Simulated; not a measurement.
# BaTm, r2SCAN +U: a self-consistent calculation at fixed positions

Program: an electronic-structure code (development build), plane waves with its own PAW datasets. The cell is a known structure type with other elements put in, then strained and with its atoms displaced. It was generated, and needn't be a real material.

## Input

Lengths are in Å, energies in eV and positions fractional. Keys for the starting density, mixing and convergence are left out.

```yaml
crystal:
  lattice:
    - [4.387701, 0.019739, 0.008134]
    - [0.019739, 4.394183, 0.001028]
    - [0.008134, 0.001028, 4.369432]
  atoms:
    - { symbol: Ba, position: [0.99063, 0.028288, 0.997272] }
    - { symbol: Tm, position: [0.472799, 0.49931, 0.489596] }
kpoints:
  mp_grid: { grid: [4, 4, 4], shift: [0.5, 0.0, 0.0] }
magnetization:
  spin_polarized: false
scf:
  occupations: { method: fermi_dirac, width: 0.1424 }
hamiltonian:
  pseudopotentials: { kind: paw }
  xc: r2scan
  hubbard:
    sites: [{ species: Tm, l: f, u_eff: 2.43 }]
    projectors: all-electron-ortho-atomic
basis:
  ecutwfc: 500
```

## Result

- Free energy: -18885.3090 eV per cell, -9442.6545 eV per atom (its zero depends on the PAW datasets)
- Energy extrapolated to zero smearing: -18885.1235 eV per cell
- Valence electrons: 33
- k-points at the start of the run: 32
- Spin: not polarised

Electrons near each atom are the smooth valence density's integral over a sphere (radii in Å: Ba 1.40, Tm 1.40). The spheres may overlap, only waves up to 11 Å⁻¹ are summed, and the values aren't ionic charges.

| Atom | Electrons |
|---|---|
| Ba 1 | 7.43 |
| Tm 2 | 20.81 |

Eigenvalues of the Hubbard occupation matrices (for one spin):

- Tm 2 4f: 0.44 0.99 0.99 1.00 1.00 1.00 1.00

Long-wave Fourier components of the smooth valence density, as its integral over the cell times exp(-iG·r), in electrons:

| h k l | d, Å | Re | Im |
|---|---|---|---|
| 0 1 0 | 4.394 | -13.1 | -1.08 |
| 1 0 0 | 4.388 | -12.8 | -2.84 |
| 0 0 1 | 4.369 | -13.0 | -1.12 |
| 1 1 0 | 3.119 | 19.4 | 2.39 |
| 1 0 1 | 3.102 | 19.2 | 4.03 |
| 0 1 1 | 3.099 | 19.6 | 0.55 |
| 0 1 -1 | 3.098 | 19.6 | -1.67 |
| 1 -1 0 | 3.091 | 19.2 | 3.48 |
| 1 0 -1 | 3.090 | 19.5 | 1.84 |
| 1 1 1 | 2.542 | -11.5 | -3.65 |
| 1 1 -1 | 2.535 | -11.8 | -1.88 |
| 1 -1 1 | 2.526 | -11.6 | -2.68 |
| 1 -1 -1 | 2.521 | -11.8 | -0.93 |
| 0 2 0 | 2.197 | 14.4 | -0.42 |

A later search on this cell and these settings reached a state 1.3 meV per atom lower, so the state above isn't the ground state.
